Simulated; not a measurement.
# Mg4Sb4Eu2, PBE: a self-consistent calculation at fixed positions

Program: an electronic-structure code (development build), plane waves with its own PAW datasets. The cell matches entry 7222675 of the Crystallography Open Database, at 0.987 times its volume per atom.

## Input

Lengths are in Å, energies in eV and positions fractional. Keys for the starting density, mixing and convergence are left out.

```yaml
crystal:
  lattice:
    - [4.67375023, 0.0, 0.0]
    - [-4.67375023, 8.09517431, 0.0]
    - [0.0, 0.0, 7.68904084]
  atoms:
    - { symbol: Mg, position: [0.3333, 0.33335, 0.6308] }
    - { symbol: Mg, position: [0.3333, 0.83335, 0.6308] }
    - { symbol: Mg, position: [0.6667, 0.16665, 0.3692] }
    - { symbol: Mg, position: [0.6667, 0.66665, 0.3692] }
    - { symbol: Sb, position: [0.6667, 0.16665, 0.7471] }
    - { symbol: Sb, position: [0.6667, 0.66665, 0.7471] }
    - { symbol: Sb, position: [0.3333, 0.33335, 0.2529] }
    - { symbol: Sb, position: [0.3333, 0.83335, 0.2529] }
    - { symbol: Eu, position: [0.0, 0.0, 0.0] }
    - { symbol: Eu, position: [0.0, 0.5, 0.0] }
kpoints:
  mp_grid: { grid: [5, 3, 3], shift: [0.0, 0.0, 0.0] }
magnetization:
  spin_polarized: true
scf:
  occupations: { method: fermi_dirac }
hamiltonian:
  pseudopotentials: { kind: paw }
  xc: pbe
basis:
  ecutwfc: 420
```

## Result

- Free energy: -51173.6374 eV per cell, -5117.3637 eV per atom (its zero depends on the PAW datasets)
- Energy extrapolated to zero smearing: -51173.5789 eV per cell
- Valence electrons: 134
- k-points at the start of the run: 23
- Spin: collinear
- Total spin moment of the cell: about 14.0 μB

Electrons near each atom are the smooth valence density's integral over a sphere (radii in Å: Mg 1.40, Sb 1.40, Eu 1.40). The spheres may overlap, only waves up to 11 Å⁻¹ are summed, and the values aren't ionic charges. The spin moments are the program's own, from other spheres that don't overlap.

| Atom | Electrons | Spin moment, μB |
|---|---|---|
| Mg 1 | 8.91 | 0.00 |
| Mg 2 | 8.91 | 0.00 |
| Mg 3 | 8.91 | 0.00 |
| Mg 4 | 8.91 | 0.00 |
| Sb 5 | 13.29 | -0.02 |
| Sb 6 | 13.29 | -0.02 |
| Sb 7 | 13.29 | -0.02 |
| Sb 8 | 13.29 | -0.02 |
| Eu 9 | 14.77 | 6.84 |
| Eu 10 | 14.77 | 6.84 |

Long-wave Fourier components of the smooth valence density, as its integral over the cell times exp(-iG·r), in electrons:

| h k l | d, Å | Re | Im |
|---|---|---|---|
| 0 0 1 | 7.689 | 4.24 | 0.00 |
| 0 2 0 | 4.048 | -13.9 | 0.00 |
| 1 0 0 | 4.048 | -13.9 | 0.00 |
| 1 -2 0 | 4.048 | -14.0 | 0.00 |
| 0 0 2 | 3.845 | -21.8 | 0.00 |
| 0 2 1 | 3.582 | 49.1 | 0.00 |
| 0 2 -1 | 3.582 | 16.8 | 0.00 |
| 1 0 1 | 3.582 | 16.8 | 0.00 |
| 1 0 -1 | 3.582 | 49.1 | 0.00 |
| 1 -2 1 | 3.582 | 49.1 | 0.00 |
| 1 -2 -1 | 3.582 | 16.9 | 0.00 |
| 0 2 2 | 2.788 | 58.4 | 0.00 |
| 0 2 -2 | 2.788 | 13.3 | 0.00 |
| 1 0 2 | 2.788 | 13.3 | 0.00 |

This state isn't known to be the ground state.
